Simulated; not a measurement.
# I2Y2Cd2Se6, PBE: a self-consistent calculation at fixed positions

Program: an electronic-structure code (development build), plane waves with its own PAW datasets. The cell is a known structure type with other elements put in, then strained and with its atoms displaced. It was generated, and needn't be a real material.

## Input

Lengths are in Å, energies in eV and positions fractional. Keys for the starting density, mixing and convergence are left out.

```yaml
crystal:
  lattice:
    - [4.094916, 0.004806, -0.000338]
    - [2.03849, -7.71322, -0.07484]
    - [0.000881, -0.104451, -10.986895]
  atoms:
    - { symbol: I, position: [0.722795, 0.505303, 0.75906] }
    - { symbol: I, position: [0.253751, 0.47495, 0.229776] }
    - { symbol: "Y", position: [0.022965, 0.017858, 0.998198] }
    - { symbol: "Y", position: [0.94106, 0.009608, 0.492733] }
    - { symbol: Cd, position: [0.438062, 0.094155, 0.744636] }
    - { symbol: Cd, position: [0.525553, 0.937288, 0.23687] }
    - { symbol: Se, position: [0.400551, 0.232351, 0.961015] }
    - { symbol: Se, position: [0.581202, 0.783025, 0.438365] }
    - { symbol: Se, position: [0.637522, 0.749238, 0.034406] }
    - { symbol: Se, position: [0.415945, 0.214312, 0.551224] }
    - { symbol: Se, position: [0.105036, 0.8756, 0.751026] }
    - { symbol: Se, position: [0.94594, 0.12098, 0.248373] }
kpoints:
  mp_grid: { grid: [5, 3, 2], shift: [0.0, 0.0, 0.5] }
magnetization:
  spin_polarized: false
scf:
  occupations: { method: methfessel_paxton, width: 0.0421 }
  lower_state_search: "off"
hamiltonian:
  pseudopotentials: { kind: paw }
  xc: pbe
basis:
  ecutwfc: 420
```

## Result

- Free energy: -72052.9855 eV per cell, -6004.4155 eV per atom (its zero depends on the PAW datasets)
- Energy extrapolated to zero smearing: -72052.9854 eV per cell
- Valence electrons: 192
- k-points at the start of the run: 15
- Spin: not polarised

Electrons near each atom are the smooth valence density's integral over a sphere (radii in Å: I 1.40, Y 1.40, Cd 1.40, Se 1.40). The spheres may overlap, only waves up to 11 Å⁻¹ are summed, and the values aren't ionic charges.

| Atom | Electrons |
|---|---|
| I 1 | 14.93 |
| I 2 | 14.91 |
| Y 3 | 8.95 |
| Y 4 | 9.05 |
| Cd 5 | 19.01 |
| Cd 6 | 19.00 |
| Se 7 | 15.08 |
| Se 8 | 15.05 |
| Se 9 | 14.86 |
| Se 10 | 15.28 |
| Se 11 | 15.00 |
| Se 12 | 15.17 |

Long-wave Fourier components of the smooth valence density, as its integral over the cell times exp(-iG·r), in electrons:

| h k l | d, Å | Re | Im |
|---|---|---|---|
| 0 0 1 | 10.985 | 5.28 | -0.69 |
| 0 1 0 | 7.715 | 50.0 | -6.36 |
| 0 1 1 | 6.371 | 4.32 | -1.56 |
| 0 1 -1 | 6.257 | -16.3 | 2.70 |
| 0 0 2 | 5.493 | -27.3 | -3.01 |
| 0 1 2 | 4.516 | -6.99 | 2.29 |
| 0 1 -2 | 4.434 | 3.95 | 2.27 |
| 1 0 0 | 3.960 | -37.7 | -3.64 |
| 1 1 0 | 3.956 | -28.4 | -2.85 |
| 0 2 0 | 3.857 | 7.06 | -5.93 |
| 1 0 -1 | 3.731 | -2.23 | 1.62 |
| 1 1 1 | 3.728 | -1.97 | 2.00 |
| 1 0 1 | 3.720 | 6.65 | -4.25 |
| 1 1 -1 | 3.716 | -2.30 | -6.35 |

This state isn't known to be the ground state.
